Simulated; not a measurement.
# N2Ag2O2C2, PBE0: a self-consistent calculation at fixed positions

Program: an electronic-structure code (development build), plane waves with its own PAW datasets. The cell is strained, with displaced atoms. It was generated, and needn't be a real material.

## Input

Lengths are in Å, energies in eV and positions fractional. Keys for the starting density, mixing and convergence are left out.

```yaml
crystal:
  lattice:
    - [5.453179, -0.038651, -0.055079]
    - [-0.045, 6.644585, -0.148073]
    - [-0.034378, -0.079381, 3.48642]
  atoms:
    - { symbol: "N", position: [0.780557, 0.252221, 0.218929] }
    - { symbol: "N", position: [0.199729, 0.744138, 0.76668] }
    - { symbol: Ag, position: [0.01897, 0.997064, 0.016094] }
    - { symbol: Ag, position: [0.988495, 0.502166, 0.997744] }
    - { symbol: O, position: [0.375955, 0.247777, 0.428062] }
    - { symbol: O, position: [0.615192, 0.747334, 0.560142] }
    - { symbol: C, position: [0.577955, 0.252663, 0.336292] }
    - { symbol: C, position: [0.414412, 0.750365, 0.661937] }
kpoints:
  mp_grid: { grid: [2, 2, 4], shift: [0, 0, 0] }
magnetization:
  spin_polarized: false
scf:
  occupations: { method: methfessel_paxton, width: 0.2298 }
hamiltonian:
  pseudopotentials: { kind: paw }
  xc: pbe0
basis:
  ecutwfc: 420
```

## Result

The hybrid ran on the mesh above. Its free energy and density were then corrected to a 4×3×5 mesh, by adding the change that a PBE run showed between the two meshes.

- Free energy: -17587.5546 eV per cell, -2198.4443 eV per atom (its zero depends on the PAW datasets)
- Valence electrons: 68
- k-points at the start of the run: 12
- Spin: not polarised

Electrons near each atom are the smooth valence density's integral over a sphere (radii in Å: N 1.02, Ag 1.40, O 0.95, C 1.06). The spheres may overlap, only waves up to 11 Å⁻¹ are summed, and the values aren't ionic charges.

| Atom | Electrons |
|---|---|
| N 1 | 5.42 |
| N 2 | 5.34 |
| Ag 3 | 17.97 |
| Ag 4 | 17.98 |
| O 5 | 6.08 |
| O 6 | 6.06 |
| C 7 | 5.83 |
| C 8 | 5.62 |

Long-wave Fourier components of the smooth valence density, as its integral over the cell times exp(-iG·r), in electrons:

| h k l | d, Å | Re | Im |
|---|---|---|---|
| 0 1 0 | 6.639 | -0.31 | 0.53 |
| 1 0 0 | 5.452 | 21.7 | -0.98 |
| 1 -1 0 | 4.244 | -3.87 | -3.84 |
| 1 1 0 | 4.184 | 3.67 | -2.06 |
| 0 0 1 | 3.483 | 17.5 | -1.52 |
| 0 2 0 | 3.320 | 5.56 | -0.23 |
| 0 1 -1 | 3.143 | 14.4 | 1.56 |
| 0 1 1 | 3.029 | -14.0 | -1.61 |
| 1 0 -1 | 2.963 | 27.2 | 0.32 |
| 1 0 1 | 2.909 | 37.9 | -0.58 |
| 1 -2 0 | 2.854 | 32.7 | -0.65 |
| 1 2 0 | 2.817 | 31.8 | -0.23 |
| 1 1 -1 | 2.737 | 1.67 | -0.46 |
| 2 0 0 | 2.726 | 19.9 | -1.65 |

This state isn't known to be the ground state.
